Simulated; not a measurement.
# Sc4Pt6Si4, a composed functional: a self-consistent calculation at fixed positions

Program: an electronic-structure code (development build), plane waves with its own PAW datasets. The cell is a known structure type with other elements put in, at an estimated volume, with no exact symmetry. It was generated, and needn't be a real material.

## Input

Lengths are in Å, energies in eV and positions fractional. Keys for the starting density, mixing and convergence are left out.

```yaml
crystal:
  lattice:
    - [6.36342427, 0.07676928, -0.10336596]
    - [0.10496182, 8.69331743, 0.10813254]
    - [-0.06565226, 0.05023261, 4.09317889]
  atoms:
    - { symbol: Sc, position: [0.394675, 0.168866, 0.999456] }
    - { symbol: Sc, position: [0.608625, 0.826595, 0.999494] }
    - { symbol: Sc, position: [0.893981, 0.329577, 0.002266] }
    - { symbol: Sc, position: [0.103631, 0.673177, 0.996601] }
    - { symbol: Pt, position: [0.192721, 0.41253, 0.496643] }
    - { symbol: Pt, position: [0.812827, 0.580238, 0.498922] }
    - { symbol: Pt, position: [0.688429, 0.088837, 0.492182] }
    - { symbol: Pt, position: [0.305937, 0.913682, 0.499719] }
    - { symbol: Pt, position: [0.0065, 0.998381, 0.998051] }
    - { symbol: Pt, position: [0.504917, 0.5036, 0.007649] }
    - { symbol: Si, position: [0.079506, 0.148347, 0.503501] }
    - { symbol: Si, position: [0.921553, 0.84981, 0.486744] }
    - { symbol: Si, position: [0.573241, 0.351797, 0.485704] }
    - { symbol: Si, position: [0.419066, 0.652764, 0.499621] }
kpoints:
  mp_grid: { grid: [3, 2, 5], shift: [0.0, 0.5, 0.5] }
magnetization:
  spin_polarized: false
scf:
  occupations: { method: cold, width: 0.1005 }
  lower_state_search: "off"
hamiltonian:
  pseudopotentials: { kind: paw }
  xc:
    exchange: { pbe: { weight: 1.0, kappa: 1.09, mu: 0.1507 } }
    correlation: pbe
basis:
  ecutwfc: 420
```

## Result

- Free energy: -85486.6855 eV per cell, -6106.1918 eV per atom (its zero depends on the PAW datasets)
- Energy extrapolated to zero smearing: -85486.6833 eV per cell
- Valence electrons: 168
- k-points at the start of the run: 15
- Spin: not polarised

Electrons near each atom are the smooth valence density's integral over a sphere (radii in Å: Sc 1.40, Pt 1.40, Si 1.40). The spheres may overlap, only waves up to 11 Å⁻¹ are summed, and the values aren't ionic charges.

| Atom | Electrons |
|---|---|
| Sc 1 | 9.59 |
| Sc 2 | 9.58 |
| Sc 3 | 9.59 |
| Sc 4 | 9.61 |
| Pt 5 | 17.15 |
| Pt 6 | 17.14 |
| Pt 7 | 17.15 |
| Pt 8 | 17.20 |
| Pt 9 | 17.26 |
| Pt 10 | 17.28 |
| Si 11 | 3.91 |
| Si 12 | 3.87 |
| Si 13 | 3.99 |
| Si 14 | 3.90 |

Long-wave Fourier components of the smooth valence density, as its integral over the cell times exp(-iG·r), in electrons:

| h k l | d, Å | Re | Im |
|---|---|---|---|
| 0 1 0 | 8.689 | -0.28 | -0.04 |
| 1 0 0 | 6.359 | 0.36 | -0.45 |
| 1 1 0 | 5.194 | 3.83 | -1.36 |
| 1 -1 0 | 5.072 | 2.89 | -2.03 |
| 0 2 0 | 4.345 | 33.8 | 0.00 |
| 0 0 1 | 4.091 | -3.69 | -1.77 |
| 0 1 1 | 3.738 | -0.27 | 1.79 |
| 0 1 -1 | 3.665 | 0.97 | 0.65 |
| 1 2 0 | 3.630 | 23.8 | 1.54 |
| 1 -2 0 | 3.547 | -22.8 | -1.17 |
| 1 0 -1 | 3.493 | -0.73 | -0.43 |
| 1 0 1 | 3.390 | 0.65 | 1.36 |
| 1 -1 -1 | 3.250 | 25.3 | -0.20 |
| 1 1 -1 | 3.232 | 23.9 | -0.56 |

This state isn't known to be the ground state.
